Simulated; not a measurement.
# Br2K4F12P, r2SCAN: a self-consistent calculation at fixed positions

Program: an electronic-structure code (development build), plane waves with its own PAW datasets. The cell is a crystal's, with a point defect. It was generated, and needn't be a real material.

## Input

Lengths are in Å, energies in eV and positions fractional. Keys for the starting density, mixing and convergence are left out.

```yaml
crystal:
  lattice:
    - [-2.880444, 8.909384, 4.406113]
    - [6.053927, 0.096435, 0.002641]
    - [3.073313, 3.062411, -4.466202]
  atoms:
    - { symbol: Br, position: [0.990016, 0.000545, 0.978735] }
    - { symbol: Br, position: [0.502277, 0.0281, 0.482046] }
    - { symbol: K, position: [0.120485, 0.753635, 0.606814] }
    - { symbol: K, position: [0.618868, 0.755884, 0.112176] }
    - { symbol: K, position: [0.377484, 0.251412, 0.876109] }
    - { symbol: K, position: [0.888492, 0.28208, 0.375936] }
    - { symbol: F, position: [0.119529, 0.23108, 0.623644] }
    - { symbol: F, position: [0.618046, 0.277375, 0.061482] }
    - { symbol: F, position: [0.37256, 0.742217, 0.876917] }
    - { symbol: F, position: [0.86466, 0.74406, 0.381938] }
    - { symbol: F, position: [0.120593, 0.228874, 0.141984] }
    - { symbol: F, position: [0.626334, 0.214428, 0.635547] }
    - { symbol: F, position: [0.131537, 0.756292, 0.12061] }
    - { symbol: F, position: [0.642504, 0.754184, 0.624384] }
    - { symbol: F, position: [0.380083, 0.768079, 0.381202] }
    - { symbol: F, position: [0.871294, 0.760817, 0.881515] }
    - { symbol: F, position: [0.362422, 0.252901, 0.356538] }
    - { symbol: F, position: [0.872069, 0.249452, 0.875366] }
    - { symbol: P, position: [0.734782, 0.546174, 0.784202] }
kpoints:
  mp_grid: { grid: [2, 4, 4], shift: [0.5, 0.5, 0.5] }
magnetization:
  spin_polarized: false
scf:
  occupations: { method: fermi_dirac }
  lower_state_search: "off"
hamiltonian:
  pseudopotentials: { kind: paw }
  xc: r2scan
basis:
  ecutwfc: 500
```

## Result

- Free energy: -22226.8492 eV per cell, -1169.8342 eV per atom (its zero depends on the PAW datasets)
- Energy extrapolated to zero smearing: -22226.6755 eV per cell
- Valence electrons: 139
- k-points at the start of the run: 16
- Spin: not polarised

Electrons near each atom are the smooth valence density's integral over a sphere (radii in Å: Br 1.40, K 1.40, F 0.96, P 1.39). The spheres may overlap, only waves up to 11 Å⁻¹ are summed, and the values aren't ionic charges.

| Atom | Electrons |
|---|---|
| Br 1 | 6.00 |
| Br 2 | 6.01 |
| K 3 | 7.78 |
| K 4 | 7.79 |
| K 5 | 7.79 |
| K 6 | 7.79 |
| F 7 | 6.61 |
| F 8 | 6.72 |
| F 9 | 6.61 |
| F 10 | 6.64 |
| F 11 | 6.59 |
| F 12 | 6.66 |
| F 13 | 6.57 |
| F 14 | 6.78 |
| F 15 | 6.60 |
| F 16 | 6.72 |
| F 17 | 6.59 |
| F 18 | 6.65 |
| P 19 | 5.20 |

Long-wave Fourier components of the smooth valence density, as its integral over the cell times exp(-iG·r), in electrons:

| h k l | d, Å | Re | Im |
|---|---|---|---|
| 1 0 0 | 9.888 | 0.22 | 4.55 |
| 0 0 1 | 5.339 | 2.18 | 4.60 |
| 0 1 1 | 5.235 | -1.25 | -1.76 |
| 1 -1 0 | 5.115 | 2.36 | -4.09 |
| 0 1 0 | 5.008 | 8.27 | 0.38 |
| 1 -1 -1 | 5.003 | 8.03 | -1.06 |
| 1 0 1 | 4.989 | -1.80 | 0.67 |
| 2 0 0 | 4.944 | 5.76 | 0.05 |
| 1 0 -1 | 4.452 | 10.4 | 2.91 |
| 1 1 1 | 4.325 | 10.4 | 4.08 |
| 2 -1 0 | 4.188 | 10.0 | 1.83 |
| 1 1 0 | 4.016 | -1.81 | -3.91 |
| 2 -1 -1 | 3.956 | 1.52 | -2.34 |
| 2 0 1 | 3.901 | 2.49 | -3.31 |

This state isn't known to be the ground state.
